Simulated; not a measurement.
# Na2As4Sn2Cs4, a composed functional: a self-consistent calculation at fixed positions

Program: an electronic-structure code (development build), plane waves with its own PAW datasets. The cell is a known structure type with other elements put in, then strained and with its atoms displaced. It was generated, and needn't be a real material.

## Input

Lengths are in Å, energies in eV and positions fractional. Keys for the starting density, mixing and convergence are left out.

```yaml
crystal:
  lattice:
    - [-0.044388, 0.028561, 7.039668]
    - [7.217993, -0.014537, -0.044309]
    - [3.614778, 8.223781, -3.509801]
  atoms:
    - { symbol: Na, position: [0.24743, 0.006803, 0.011882] }
    - { symbol: Na, position: [0.765408, 0.987323, 0.016979] }
    - { symbol: As, position: [0.603137, 0.619884, 0.20882] }
    - { symbol: As, position: [0.400783, 0.398273, 0.792593] }
    - { symbol: As, position: [0.899612, 0.815422, 0.801636] }
    - { symbol: As, position: [0.085378, 0.175901, 0.206902] }
    - { symbol: Sn, position: [0.76827, 0.501186, 0.01303] }
    - { symbol: Sn, position: [0.258382, 0.506388, 0.988625] }
    - { symbol: Cs, position: [0.810468, 0.419893, 0.644786] }
    - { symbol: Cs, position: [0.17665, 0.566677, 0.349331] }
    - { symbol: Cs, position: [0.680741, 0.058454, 0.352412] }
    - { symbol: Cs, position: [0.317779, 0.934776, 0.637347] }
kpoints:
  mp_grid: { grid: [3, 3, 3], shift: [0.0, 0.5, 0.0] }
magnetization:
  spin_polarized: false
scf:
  occupations: { method: gaussian, width: 0.0126 }
  lower_state_search: "off"
hamiltonian:
  pseudopotentials: { kind: paw }
  xc: { exchange: rpbe, correlation: pbe }
basis:
  ecutwfc: 420
```

## Result

- Free energy: -57217.4481 eV per cell, -4768.1207 eV per atom (its zero depends on the PAW datasets)
- Energy extrapolated to zero smearing: -57217.4478 eV per cell
- Valence electrons: 142
- k-points at the start of the run: 14
- Spin: not polarised

Electrons near each atom are the smooth valence density's integral over a sphere (radii in Å: Na 1.40, As 1.40, Sn 1.40, Cs 1.40). The spheres may overlap, only waves up to 11 Å⁻¹ are summed, and the values aren't ionic charges.

| Atom | Electrons |
|---|---|
| Na 1 | 8.24 |
| Na 2 | 8.26 |
| As 3 | 13.93 |
| As 4 | 13.93 |
| As 5 | 13.94 |
| As 6 | 13.95 |
| Sn 7 | 12.13 |
| Sn 8 | 12.12 |
| Cs 9 | 6.71 |
| Cs 10 | 6.72 |
| Cs 11 | 6.71 |
| Cs 12 | 6.71 |

Long-wave Fourier components of the smooth valence density, as its integral over the cell times exp(-iG·r), in electrons:

| h k l | d, Å | Re | Im |
|---|---|---|---|
| 0 0 1 | 8.245 | 39.8 | -2.42 |
| 0 1 0 | 6.622 | -17.1 | 2.16 |
| 0 1 1 | 6.602 | -16.6 | -1.11 |
| 1 0 0 | 6.492 | 2.35 | 1.45 |
| 1 0 -1 | 6.455 | -0.29 | 2.18 |
| 1 -1 -1 | 5.071 | -0.43 | 0.08 |
| 1 1 0 | 5.008 | 1.95 | -0.63 |
| 0 1 -1 | 4.381 | -2.49 | 4.48 |
| 0 1 2 | 4.365 | -2.59 | -2.77 |
| 1 0 1 | 4.349 | 5.30 | -0.89 |
| 1 -1 0 | 4.336 | 31.1 | 1.62 |
| 1 0 -2 | 4.316 | -1.88 | -1.39 |
| 1 -1 -2 | 4.303 | -26.3 | -3.92 |
| 1 1 1 | 4.286 | -31.5 | 1.90 |

This state isn't known to be the ground state.
